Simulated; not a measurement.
# NOCl, PBEsol: a self-consistent calculation at fixed positions

Program: an electronic-structure code (development build), plane waves with its own PAW datasets. The system is an isolated atom, molecule or cluster in a periodic box.

## Input

Lengths are in Å, energies in eV and positions fractional. Keys for the starting density, mixing and convergence are left out.

```yaml
crystal:
  lattice:
    - [11.279835, 0.0, 0.0]
    - [0.0, 11.279835, 0.0]
    - [0.0, 0.0, 11.279835]
  atoms:
    - { symbol: "N", position: [0.5, 0.5, 0.5] }
    - { symbol: O, position: [0.5, 0.5, 0.598043378] }
    - { symbol: Cl, position: [0.5, 0.5, 0.361143794] }
  symmetry: { detect: false, time_reversal: true }
kpoints:
  mp_grid: { grid: [1, 1, 1], shift: [0.0, 0.0, 0.0] }
magnetization:
  spin_polarized: false
scf:
  occupations: { method: gaussian, width: 0.0143 }
  lower_state_search: "off"
hamiltonian:
  pseudopotentials: { kind: paw }
  xc: pbesol
basis:
  ecutwfc: 420
```

## Result

- Free energy: -1992.4189 eV per cell, -664.1396 eV per atom (its zero depends on the PAW datasets)
- Energy extrapolated to zero smearing: -1992.4108 eV per cell
- Valence electrons: 18
- k-points at the start of the run: 1
- Spin: not polarised

Electrons near each atom are the smooth valence density's integral over a sphere (radii in Å: N 1.02, O 0.95, Cl 1.28). The spheres may overlap, only waves up to 11 Å⁻¹ are summed, and the values aren't ionic charges.

| Atom | Electrons |
|---|---|
| N 1 | 6.26 |
| O 2 | 6.22 |
| Cl 3 | 6.60 |

Long-wave Fourier components of the smooth valence density, as its integral over the cell times exp(-iG·r), in electrons:

| h k l | d, Å | Re | Im |
|---|---|---|---|
| 0 0 1 | 11.280 | -13.9 | -1.56 |
| 0 1 0 | 11.280 | -17.3 | 0.00 |
| 1 0 0 | 11.280 | -17.3 | 0.00 |
| 0 1 1 | 7.976 | 13.4 | 1.38 |
| 0 1 -1 | 7.976 | 13.4 | -1.38 |
| 1 0 1 | 7.976 | 13.4 | 1.38 |
| 1 0 -1 | 7.976 | 13.4 | -1.38 |
| 1 1 0 | 7.976 | 16.7 | 0.00 |
| 1 -1 0 | 7.976 | 16.7 | 0.00 |
| 1 1 1 | 6.512 | -12.9 | -1.22 |
| 1 1 -1 | 6.512 | -12.9 | 1.22 |
| 1 -1 1 | 6.512 | -12.9 | -1.22 |
| 1 -1 -1 | 6.512 | -12.9 | 1.22 |
| 0 0 2 | 5.640 | 5.08 | 0.39 |

This state isn't known to be the ground state.
